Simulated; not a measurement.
# Pt4La2, a composed functional: a self-consistent calculation at fixed positions

Program: an electronic-structure code (development build), plane waves with its own PAW datasets. The cell is a known structure type with other elements put in, then strained and with its atoms displaced. It was generated, and needn't be a real material.

## Input

Lengths are in Å, energies in eV and positions fractional. Keys for the starting density, mixing and convergence are left out.

```yaml
crystal:
  lattice:
    - [-0.00283, 4.059529, 4.023386]
    - [4.03112, 0.001302, 4.019255]
    - [4.027677, 4.051954, 0.004746]
  atoms:
    - { symbol: Pt, position: [0.607847, 0.625039, 0.640016] }
    - { symbol: Pt, position: [0.143232, 0.634981, 0.620124] }
    - { symbol: Pt, position: [0.634681, 0.609947, 0.124368] }
    - { symbol: Pt, position: [0.653598, 0.079744, 0.60893] }
    - { symbol: La, position: [0.011953, 0.001902, 0.005056] }
    - { symbol: La, position: [0.245474, 0.262693, 0.235861] }
kpoints:
  mp_grid: { grid: [2, 2, 2], shift: [0, 0, 0] }
magnetization:
  spin_polarized: false
scf:
  occupations: { method: gaussian, width: 0.0612 }
hamiltonian:
  pseudopotentials: { kind: paw }
  xc:
    exchange: pbe
    correlation: pbe
    exx: [{ coeff: 0.182, omega: 0.974 }, { coeff: 0.038 }]
basis:
  ecutwfc: 420
```

## Result

The hybrid ran on the mesh above. Its free energy and density were then corrected to a 4×4×4 mesh, by adding the change that a PBE run showed between the two meshes.

- Free energy: -62608.1260 eV per cell, -10434.6877 eV per atom (its zero depends on the PAW datasets)
- Valence electrons: 94
- k-points at the start of the run: 8
- Spin: not polarised

Electrons near each atom are the smooth valence density's integral over a sphere (radii in Å: Pt 1.40, La 1.40). The spheres may overlap, only waves up to 11 Å⁻¹ are summed, and the values aren't ionic charges.

| Atom | Electrons |
|---|---|
| Pt 1 | 16.96 |
| Pt 2 | 16.95 |
| Pt 3 | 16.92 |
| Pt 4 | 16.96 |
| La 5 | 8.17 |
| La 6 | 8.18 |

Long-wave Fourier components of the smooth valence density, as its integral over the cell times exp(-iG·r), in electrons:

| h k l | d, Å | Re | Im |
|---|---|---|---|
| 1 0 0 | 4.665 | -13.1 | 13.1 |
| 1 1 1 | 4.660 | -12.8 | -15.0 |
| 0 1 0 | 4.658 | -12.0 | 16.5 |
| 0 0 1 | 4.653 | -13.3 | 13.0 |
| 1 0 1 | 4.055 | 1.06 | -1.35 |
| 0 1 1 | 4.031 | -8.16 | -1.32 |
| 1 1 0 | 4.019 | 2.89 | -0.41 |
| 1 -1 0 | 2.861 | 8.04 | 4.85 |
| 2 1 1 | 2.858 | 7.42 | 1.00 |
| 1 1 2 | 2.857 | 6.50 | 2.26 |
| 0 1 -1 | 2.851 | 7.10 | -3.33 |
| 1 2 1 | 2.846 | 7.89 | -6.41 |
| 1 0 -1 | 2.846 | 6.58 | 1.01 |
| 2 0 1 | 2.444 | 15.4 | 12.7 |

This state isn't known to be the ground state.
